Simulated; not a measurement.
# Pb2Cs2I4Br2, r2SCAN: a self-consistent calculation at fixed positions

Program: an electronic-structure code (development build), plane waves with its own PAW datasets. The cell is a slab in vacuum. It was generated, and needn't be a real material.

## Input

Lengths are in Å, energies in eV and positions fractional. Keys for the starting density, mixing and convergence are left out.

```yaml
crystal:
  lattice:
    - [5.316865, 0.0, 0.0]
    - [-0.024209, -15.203421, 0.0]
    - [0.0, 0.0, 21.04900637]
  atoms:
    - { symbol: Pb, position: [0.442955, 0.983163, 0.41531232] }
    - { symbol: Pb, position: [0.534807, 0.508682, 0.40661118] }
    - { symbol: Cs, position: [0.451863, 0.26595, 0.50861756] }
    - { symbol: Cs, position: [0.470856, 0.738188, 0.59618046] }
    - { symbol: I, position: [0.982149, 0.155514, 0.40910573] }
    - { symbol: I, position: [0.962197, 0.644783, 0.42620887] }
    - { symbol: I, position: [0.007777, 0.853503, 0.40381954] }
    - { symbol: I, position: [0.993262, 0.358676, 0.40587148] }
    - { symbol: Br, position: [0.496768, 0.031433, 0.56641374] }
    - { symbol: Br, position: [0.452666, 0.491078, 0.56502841] }
kpoints:
  mp_grid: { grid: [4, 2, 1], shift: [0.0, 0.5, 0.0] }
magnetization:
  spin_polarized: false
scf:
  occupations: { method: fermi_dirac }
  lower_state_search: "off"
hamiltonian:
  pseudopotentials: { kind: paw }
  xc: r2scan
efield:
  axis: 3
  dipole_correction: true
  amplitude: -0.007
basis:
  ecutwfc: 500
```

## Result

- Free energy: -70919.4663 eV per cell, -7091.9466 eV per atom (its zero depends on the PAW datasets)
- Energy extrapolated to zero smearing: -70919.4653 eV per cell
- Valence electrons: 128
- k-points at the start of the run: 4
- Spin: not polarised

Electrons near each atom are the smooth valence density's integral over a sphere (radii in Å: Pb 1.40, Cs 1.40, I 1.40, Br 1.40). The spheres may overlap, only waves up to 11 Å⁻¹ are summed, and the values aren't ionic charges.

| Atom | Electrons |
|---|---|
| Pb 1 | 11.72 |
| Pb 2 | 11.73 |
| Cs 3 | 6.69 |
| Cs 4 | 6.66 |
| I 5 | 15.09 |
| I 6 | 15.09 |
| I 7 | 15.09 |
| I 8 | 15.10 |
| Br 9 | 6.01 |
| Br 10 | 6.03 |

Long-wave Fourier components of the smooth valence density, as its integral over the cell times exp(-iG·r), in electrons:

| h k l | d, Å | Re | Im |
|---|---|---|---|
| 0 0 1 | 21.049 | -109 | -39.2 |
| 0 1 0 | 15.203 | -2.92 | -0.20 |
| 0 1 1 | 12.325 | -0.67 | 0.93 |
| 0 1 -1 | 12.325 | 6.29 | 1.11 |
| 0 0 2 | 10.524 | 59.8 | 63.3 |
| 0 1 2 | 8.653 | 2.15 | -3.08 |
| 0 1 -2 | 8.653 | -7.12 | -3.02 |
| 0 2 0 | 7.602 | 5.44 | 0.50 |
| 0 2 1 | 7.150 | -0.35 | -2.23 |
| 0 2 -1 | 7.150 | -8.72 | 3.53 |
| 0 0 3 | 7.016 | -0.69 | -64.3 |
| 0 1 3 | 6.371 | -0.61 | 5.74 |
| 0 1 -3 | 6.371 | 4.55 | 4.90 |
| 0 2 2 | 6.162 | -3.70 | 0.74 |

This state isn't known to be the ground state.
